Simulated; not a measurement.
# B, PBE: a self-consistent calculation at fixed positions

Program: an electronic-structure code (development build), plane waves with its own PAW datasets. The system is an isolated atom, molecule or cluster in a periodic box.

## Input

Lengths are in Å, energies in eV and positions fractional. Keys for the starting density, mixing and convergence are left out.

```yaml
crystal:
  lattice:
    - [10.967462, 0.0, 0.0]
    - [0.0, 10.702598, 0.0]
    - [0.0, 0.0, 9.852615]
  atoms:
    - { symbol: B, position: [0.247067, 0.070562, 0.976214] }
kpoints:
  mp_grid: { grid: [1, 1, 1], shift: [0.0, 0.0, 0.0] }
magnetization:
  spin_polarized: false
scf:
  occupations: { method: fermi_dirac }
  lower_state_search: "off"
hamiltonian:
  pseudopotentials: { kind: paw }
  xc: pbe
basis:
  ecutwfc: 420
```

## Result

- Free energy: -149.4832 eV per cell, -149.4832 eV per atom (its zero depends on the PAW datasets)
- Energy extrapolated to zero smearing: -149.3480 eV per cell
- Valence electrons: 3
- k-points at the start of the run: 1
- Spin: not polarised

Electrons near each atom are the smooth valence density's integral over a sphere (radii in Å: B 1.15). The spheres may overlap, only waves up to 11 Å⁻¹ are summed, and the values aren't ionic charges.

| Atom | Electrons |
|---|---|
| B 1 | 1.88 |

Long-wave Fourier components of the smooth valence density, as its integral over the cell times exp(-iG·r), in electrons:

| h k l | d, Å | Re | Im |
|---|---|---|---|
| 1 0 0 | 10.967 | 0.05 | -2.77 |
| 0 1 0 | 10.703 | 2.49 | -1.18 |
| 0 0 1 | 9.853 | 2.69 | 0.40 |
| 1 1 0 | 7.660 | -1.05 | -2.32 |
| 1 -1 0 | 7.660 | 1.14 | -2.28 |
| 1 0 1 | 7.329 | 0.42 | -2.48 |
| 1 0 -1 | 7.329 | -0.33 | -2.49 |
| 0 1 1 | 7.249 | 2.39 | -0.72 |
| 0 1 -1 | 7.249 | 2.08 | -1.40 |
| 1 1 1 | 6.047 | -0.63 | -2.23 |
| 1 1 -1 | 6.047 | -1.26 | -1.95 |
| 1 -1 1 | 6.047 | 1.33 | -1.90 |
| 1 -1 -1 | 6.047 | 0.71 | -2.21 |
| 2 0 0 | 5.484 | -2.20 | -0.08 |

This state isn't known to be the ground state.
